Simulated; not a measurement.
# Mg2S2O8, PBE: a self-consistent calculation at fixed positions

Program: an electronic-structure code (development build), plane waves with its own PAW datasets. The cell is strained, with displaced atoms. It was generated, and needn't be a real material.

## Input

Lengths are in Å, energies in eV and positions fractional. Keys for the starting density, mixing and convergence are left out.

```yaml
crystal:
  lattice:
    - [2.535544, 3.943453, 0.019583]
    - [2.567304, -3.964321, 0.012086]
    - [-0.039751, -0.006183, -6.533811]
  atoms:
    - { symbol: Mg, position: [0.985831, 0.988557, 0.997513] }
    - { symbol: Mg, position: [0.990444, 0.007826, 0.498516] }
    - { symbol: S, position: [0.352679, 0.64734, 0.754891] }
    - { symbol: S, position: [0.63708, 0.366949, 0.249352] }
    - { symbol: O, position: [0.229487, 0.736799, 0.941671] }
    - { symbol: O, position: [0.765493, 0.269746, 0.428534] }
    - { symbol: O, position: [0.7532, 0.246845, 0.062407] }
    - { symbol: O, position: [0.251097, 0.749427, 0.569295] }
    - { symbol: O, position: [0.676099, 0.796712, 0.747301] }
    - { symbol: O, position: [0.306407, 0.221873, 0.250854] }
    - { symbol: O, position: [0.759439, 0.668583, 0.238263] }
    - { symbol: O, position: [0.235931, 0.300117, 0.742819] }
kpoints:
  mp_grid: { grid: [4, 4, 3], shift: [0.5, 0.0, 0.5] }
magnetization:
  spin_polarized: false
scf:
  occupations: { method: fermi_dirac }
  lower_state_search: "off"
hamiltonian:
  pseudopotentials: { kind: paw }
  xc: pbe
basis:
  ecutwfc: 420
```

## Result

- Free energy: -10191.8639 eV per cell, -849.3220 eV per atom (its zero depends on the PAW datasets)
- Energy extrapolated to zero smearing: -10191.8639 eV per cell
- Valence electrons: 80
- k-points at the start of the run: 24
- Spin: not polarised

Electrons near each atom are the smooth valence density's integral over a sphere (radii in Å: Mg 1.40, S 1.32, O 0.95). The spheres may overlap, only waves up to 11 Å⁻¹ are summed, and the values aren't ionic charges.

| Atom | Electrons |
|---|---|
| Mg 1 | 9.45 |
| Mg 2 | 9.34 |
| S 3 | 10.67 |
| S 4 | 11.33 |
| O 5 | 5.97 |
| O 6 | 6.02 |
| O 7 | 5.93 |
| O 8 | 6.02 |
| O 9 | 6.15 |
| O 10 | 6.10 |
| O 11 | 6.28 |
| O 12 | 5.97 |

Long-wave Fourier components of the smooth valence density, as the integral over the cell of the density times exp(-iG·r), in electrons:

| h k l | d, Å | Re | Im |
|---|---|---|---|
| 0 0 1 | 6.533 | 0.51 | -0.12 |
| 0 1 0 | 4.303 | 8.74 | -0.30 |
| 1 0 0 | 4.272 | 9.40 | 0.86 |
| 1 -1 0 | 3.954 | 10.5 | 0.95 |
| 0 1 -1 | 3.609 | 13.1 | -0.38 |
| 1 0 -1 | 3.594 | -12.9 | 0.97 |
| 0 1 1 | 3.579 | -12.9 | 3.19 |
| 1 0 1 | 3.557 | 13.4 | 0.59 |
| 1 -1 -1 | 3.386 | 15.1 | -0.46 |
| 1 -1 1 | 3.380 | -15.4 | -1.31 |
| 0 0 2 | 3.267 | 3.53 | -0.86 |
| 0 1 -2 | 2.614 | 15.4 | 0.71 |
| 1 0 -2 | 2.609 | 19.0 | 0.10 |
| 0 1 2 | 2.590 | 17.2 | 0.69 |

This state isn't known to be the ground state.
